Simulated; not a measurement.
# Hg8Br8S8Cu8, a composed functional: a self-consistent calculation at fixed positions

Program: an electronic-structure code (development build), plane waves with its own PAW datasets. The cell is a crystal's, with a point defect. It was generated, and needn't be a real material.

## Input

Lengths are in Å, energies in eV and positions fractional. Keys for the starting density, mixing and convergence are left out.

```yaml
crystal:
  lattice:
    - [10.103848, 0.035318, 0.091673]
    - [0.032406, 9.31068, -0.032321]
    - [0.0758, -0.029126, 8.218976]
  atoms:
    - { symbol: Hg, position: [0.266878, 0.215952, 0.261551] }
    - { symbol: Hg, position: [0.258152, 0.220482, 0.762707] }
    - { symbol: Hg, position: [0.746329, 0.772552, 0.2517] }
    - { symbol: Hg, position: [0.751978, 0.769665, 0.764065] }
    - { symbol: Hg, position: [0.246234, 0.967675, 0.00756] }
    - { symbol: Br, position: [0.248837, 0.985114, 0.509764] }
    - { symbol: Br, position: [0.768368, 0.018711, 0.998061] }
    - { symbol: Br, position: [0.748642, 0.036208, 0.520727] }
    - { symbol: Hg, position: [0.503263, 0.493979, 0.255412] }
    - { symbol: Hg, position: [0.493041, 0.494597, 0.740515] }
    - { symbol: Hg, position: [0.990699, 0.502953, 0.260385] }
    - { symbol: Br, position: [0.00312, 0.507651, 0.753028] }
    - { symbol: S, position: [0.495603, 0.255419, 0.236846] }
    - { symbol: S, position: [0.479671, 0.245249, 0.751458] }
    - { symbol: S, position: [0.512752, 0.763365, 0.251452] }
    - { symbol: S, position: [0.510348, 0.762444, 0.735147] }
    - { symbol: S, position: [0.970955, 0.74864, 0.256331] }
    - { symbol: S, position: [0.986122, 0.753115, 0.74587] }
    - { symbol: S, position: [0.015215, 0.239344, 0.238945] }
    - { symbol: S, position: [0.005186, 0.248416, 0.740447] }
    - { symbol: Br, position: [0.255877, 0.549671, 0.993303] }
    - { symbol: Br, position: [0.250671, 0.536411, 0.504697] }
    - { symbol: Br, position: [0.750641, 0.463663, 0.015064] }
    - { symbol: Br, position: [0.756131, 0.456956, 0.509722] }
    - { symbol: Cu, position: [0.591564, 0.219018, 0.000979] }
    - { symbol: Cu, position: [0.559412, 0.193072, 0.493744] }
    - { symbol: Cu, position: [0.427893, 0.791614, 0.008287] }
    - { symbol: Cu, position: [0.420173, 0.791656, 0.496645] }
    - { symbol: Cu, position: [0.085061, 0.78064, 0.015637] }
    - { symbol: Cu, position: [0.076604, 0.789512, 0.512403] }
    - { symbol: Cu, position: [0.926901, 0.211412, 0.00305] }
    - { symbol: Cu, position: [0.919834, 0.206497, 0.488681] }
kpoints:
  mp_grid: { grid: [2, 2, 3], shift: [0.0, 0.0, 0.0] }
magnetization:
  spin_polarized: false
scf:
  occupations: { method: methfessel_paxton, width: 0.1152 }
  lower_state_search: "off"
hamiltonian:
  pseudopotentials: { kind: paw }
  xc: { exchange: { b88: 0.68, rpw86: 0.32 }, correlation: lda }
total_charge: 2
basis:
  ecutwfc: 420
```

## Result

- Free energy: -195238.3806 eV per cell, -6101.1994 eV per atom (its zero depends on the PAW datasets)
- Energy extrapolated to zero smearing: -195238.3780 eV per cell
- Valence electrons: 414
- k-points at the start of the run: 8
- Spin: not polarised

Electrons near each atom are the smooth valence density's integral over a sphere (radii in Å: Hg 1.40, Br 1.40, S 1.32, Cu 1.40). The spheres may overlap, only waves up to 11 Å⁻¹ are summed, and the values aren't ionic charges.

| Atom | Electrons |
|---|---|
| Hg 1 | 18.57 |
| Hg 2 | 18.64 |
| Hg 3 | 18.68 |
| Hg 4 | 18.57 |
| Hg 5 | 18.63 |
| Br 6 | 6.14 |
| Br 7 | 6.11 |
| Br 8 | 6.14 |
| Hg 9 | 18.63 |
| Hg 10 | 18.57 |
| Hg 11 | 18.60 |
| Br 12 | 6.12 |
| S 13 | 5.67 |
| S 14 | 5.58 |
| S 15 | 5.52 |
| S 16 | 5.41 |
| S 17 | 5.59 |
| S 18 | 5.52 |
| S 19 | 5.44 |
| S 20 | 5.33 |
| Br 21 | 6.03 |
| Br 22 | 6.04 |
| Br 23 | 6.05 |
| Br 24 | 6.04 |
| Cu 25 | 18.46 |
| Cu 26 | 18.45 |
| Cu 27 | 18.51 |
| Cu 28 | 18.58 |
| Cu 29 | 18.45 |
| Cu 30 | 18.47 |
| Cu 31 | 18.55 |
| Cu 32 | 18.49 |

Long-wave Fourier components of the smooth valence density, as its integral over the cell times exp(-iG·r), in electrons:

| h k l | d, Å | Re | Im |
|---|---|---|---|
| 1 0 0 | 10.102 | -15.1 | -12.2 |
| 0 1 0 | 9.310 | 0.36 | 2.77 |
| 0 0 1 | 8.218 | 10.7 | -15.9 |
| 1 1 0 | 6.871 | 12.7 | -10.8 |
| 1 -1 0 | 6.822 | 7.70 | -18.1 |
| 1 0 1 | 6.433 | 5.02 | -18.4 |
| 1 0 -1 | 6.319 | -0.32 | 1.51 |
| 0 1 -1 | 6.183 | 10.7 | -6.92 |
| 0 1 1 | 6.139 | 10.0 | 13.8 |
| 1 -1 1 | 5.295 | -4.64 | 3.21 |
| 1 1 1 | 5.290 | 1.42 | -2.86 |
| 1 1 -1 | 5.252 | 11.2 | -23.0 |
| 1 -1 -1 | 5.204 | 1.11 | -23.0 |
| 2 0 0 | 5.051 | 47.7 | 9.39 |

This state isn't known to be the ground state.
